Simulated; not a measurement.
# SmSi2Rh2, r2SCAN: a self-consistent calculation at fixed positions

Program: an electronic-structure code (development build), plane waves with its own PAW datasets. The cell is a known structure type with other elements put in, then strained and with its atoms displaced. It was generated, and needn't be a real material.

## Input

Lengths are in Å, energies in eV and positions fractional. Keys for the starting density, mixing and convergence are left out.

```yaml
crystal:
  lattice:
    - [-0.009001, 4.068931, 0.009772]
    - [4.074459, -0.009001, -0.006089]
    - [2.040293, 2.017825, -5.062884]
  atoms:
    - { symbol: Sm, position: [0.106709, 0.020578, 0.935023] }
    - { symbol: Si, position: [0.373312, 0.380698, 0.287049] }
    - { symbol: Si, position: [0.683589, 0.611534, 0.762898] }
    - { symbol: Rh, position: [0.793162, 0.242922, 0.470271] }
    - { symbol: Rh, position: [0.187773, 0.759741, 0.498585] }
kpoints:
  mp_grid: { grid: [5, 5, 4], shift: [0.5, 0.5, 0.5] }
magnetization:
  spin_polarized: false
scf:
  occupations: { method: fermi_dirac, width: 0.1092 }
  lower_state_search: standard
hamiltonian:
  pseudopotentials: { kind: paw }
  xc: r2scan
basis:
  ecutwfc: 500
```

## Result

- Free energy: -22365.1258 eV per cell, -4473.0252 eV per atom (its zero depends on the PAW datasets)
- Energy extrapolated to zero smearing: -22365.0113 eV per cell
- Valence electrons: 58
- k-points at the start of the run: 50
- Spin: not polarised

Electrons near each atom are the smooth valence density's integral over a sphere (radii in Å: Sm 1.40, Si 1.40, Rh 1.40). The spheres may overlap, only waves up to 11 Å⁻¹ are summed, and the values aren't ionic charges.

| Atom | Electrons |
|---|---|
| Sm 1 | 13.75 |
| Si 2 | 4.17 |
| Si 3 | 4.18 |
| Rh 4 | 16.74 |
| Rh 5 | 16.91 |

Long-wave Fourier components of the smooth valence density, as the integral over the cell of the density times exp(-iG·r), in electrons:

| h k l | d, Å | Re | Im |
|---|---|---|---|
| 0 0 1 | 5.065 | -17.4 | 2.23 |
| 0 1 1 | 3.784 | 4.37 | 2.86 |
| 1 0 0 | 3.782 | 14.5 | -5.71 |
| 0 1 0 | 3.776 | 9.03 | -1.41 |
| 1 0 1 | 3.769 | 1.48 | -2.77 |
| 1 -1 0 | 2.885 | -10.3 | -6.01 |
| 1 1 1 | 2.873 | -10.7 | -6.81 |
| 1 0 -1 | 2.604 | -3.05 | -6.32 |
| 0 1 2 | 2.604 | 11.0 | 5.20 |
| 0 1 -1 | 2.596 | 7.99 | -3.71 |
| 1 0 2 | 2.592 | 10.8 | 1.34 |
| 0 0 2 | 2.532 | 21.3 | 9.05 |
| 1 -1 -1 | 2.513 | 19.8 | -6.18 |
| 1 -1 1 | 2.501 | 24.1 | 1.85 |

This state isn't known to be the ground state. Spin polarisation was switched off, and a magnetic state may lie much lower.
